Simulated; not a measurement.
# SnTaO3, LDA with spin-orbit coupling: a self-consistent calculation at fixed positions

Program: an electronic-structure code (development build), plane waves with its own PAW datasets. The cell matches entry 1001775 of the Crystallography Open Database, at 0.996 times its volume per atom.

## Input

Lengths are in Å, energies in eV and positions fractional. Keys for the starting density, mixing and convergence are left out.

```yaml
crystal:
  lattice:
    - [3.875314, 0.0, 0.0]
    - [0.0, 3.875314, 0.0]
    - [0.0, 0.0, 3.875314]
  atoms:
    - { symbol: Sn, position: [0.0, 0.0, 0.0] }
    - { symbol: Ta, position: [0.5, 0.5, 0.5] }
    - { symbol: O, position: [0.0, 0.5, 0.5] }
    - { symbol: O, position: [0.5, 0.0, 0.5] }
    - { symbol: O, position: [0.5, 0.5, 0.0] }
kpoints:
  mp_grid: { grid: [5, 5, 5], shift: [0.0, 0.0, 0.0] }
magnetization:
  noncollinear: true
  spin_orbit: true
scf:
  occupations: { method: fermi_dirac }
hamiltonian:
  pseudopotentials: { kind: paw_fr }
  xc: lda
basis:
  ecutwfc: 420
```

## Result

- Free energy: -17253.8223 eV per cell, -3450.7645 eV per atom (its zero depends on the PAW datasets)
- Energy extrapolated to zero smearing: -17253.7798 eV per cell
- Valence electrons: 45
- k-points at the start of the run: 10
- Spin: spinor wavefunctions, with every site's spin moment under 0.01 μB

Electrons near each atom are the smooth valence density's integral over a sphere (radii in Å: Sn 1.40, Ta 1.40, O 0.95). The spheres may overlap, only waves up to 11 Å⁻¹ are summed, and the values aren't ionic charges.

| Atom | Electrons |
|---|---|
| Sn 1 | 12.07 |
| Ta 2 | 12.53 |
| O 3 | 5.81 |
| O 4 | 5.81 |
| O 5 | 5.81 |

Long-wave Fourier components of the smooth valence density, as its integral over the cell times exp(-iG·r), in electrons:

| h k l | d, Å | Re | Im |
|---|---|---|---|
| 0 0 1 | 3.875 | -3.61 | 0.00 |
| 0 1 0 | 3.875 | -3.61 | 0.00 |
| 1 0 0 | 3.875 | -3.61 | 0.00 |
| 0 1 1 | 2.740 | 9.13 | 0.00 |
| 0 1 -1 | 2.740 | 9.13 | 0.00 |
| 1 0 1 | 2.740 | 9.13 | 0.00 |
| 1 0 -1 | 2.740 | 9.13 | 0.00 |
| 1 1 0 | 2.740 | 9.13 | 0.00 |
| 1 -1 0 | 2.740 | 9.13 | 0.00 |
| 1 1 1 | 2.237 | 12.2 | 0.00 |
| 1 1 -1 | 2.237 | 12.2 | 0.00 |
| 1 -1 1 | 2.237 | 12.2 | 0.00 |
| 1 -1 -1 | 2.237 | 12.2 | 0.00 |
| 0 0 2 | 1.938 | 17.0 | 0.00 |

This state isn't known to be the ground state.
